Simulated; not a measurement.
# Pt2Sn2, PBE: a self-consistent calculation at fixed positions

Program: an electronic-structure code (development build), plane waves with its own PAW datasets. The cell is a known structure type with other elements put in, then strained and with its atoms displaced. It was generated, and needn't be a real material.

## Input

Lengths are in Å, energies in eV and positions fractional. Keys for the starting density, mixing and convergence are left out.

```yaml
crystal:
  lattice:
    - [2.085843, 3.639396, -0.00265]
    - [-2.076399, 3.633943, 0.002048]
    - [-0.006002, -0.000444, 5.415705]
  atoms:
    - { symbol: Pt, position: [0.95602, 0.002163, 0.942163] }
    - { symbol: Pt, position: [0.977504, 0.080395, 0.466084] }
    - { symbol: Sn, position: [0.268992, 0.318649, 0.263172] }
    - { symbol: Sn, position: [0.619939, 0.754227, 0.802557] }
kpoints:
  mp_grid: { grid: [5, 5, 4], shift: [0.0, 0.0, 0.0] }
magnetization:
  spin_polarized: false
scf:
  occupations: { method: cold, width: 0.0113 }
  lower_state_search: "off"
hamiltonian:
  pseudopotentials: { kind: paw }
  xc: pbe
basis:
  ecutwfc: 420
```

## Result

- Free energy: -37093.8232 eV per cell, -9273.4558 eV per atom (its zero depends on the PAW datasets)
- Energy extrapolated to zero smearing: -37093.8231 eV per cell
- Valence electrons: 64
- k-points at the start of the run: 51
- Spin: not polarised

Electrons near each atom are the smooth valence density's integral over a sphere (radii in Å: Pt 1.40, Sn 1.40). The spheres may overlap, only waves up to 11 Å⁻¹ are summed, and the values aren't ionic charges.

| Atom | Electrons |
|---|---|
| Pt 1 | 17.37 |
| Pt 2 | 17.28 |
| Sn 3 | 12.57 |
| Sn 4 | 12.60 |

Long-wave Fourier components of the smooth valence density, as its integral over the cell times exp(-iG·r), in electrons:

| h k l | d, Å | Re | Im |
|---|---|---|---|
| 0 0 1 | 5.416 | 2.10 | 1.62 |
| 1 1 0 | 3.637 | 9.45 | -2.99 |
| 1 0 0 | 3.617 | 16.7 | 2.30 |
| 0 1 0 | 3.608 | 19.9 | -5.42 |
| 1 1 -1 | 3.019 | -9.24 | 1.26 |
| 1 1 1 | 3.019 | 6.43 | 7.42 |
| 1 0 -1 | 3.010 | 11.4 | 7.01 |
| 0 1 1 | 3.006 | -14.9 | 13.8 |
| 1 0 1 | 3.005 | -16.6 | 0.61 |
| 0 1 -1 | 3.000 | 17.3 | 2.89 |
| 0 0 2 | 2.708 | 3.05 | 16.5 |
| 1 1 -2 | 2.172 | 17.7 | -4.88 |
| 1 1 2 | 2.172 | 21.4 | 3.46 |
| 1 0 -2 | 2.170 | 19.1 | -0.02 |

This state isn't known to be the ground state.
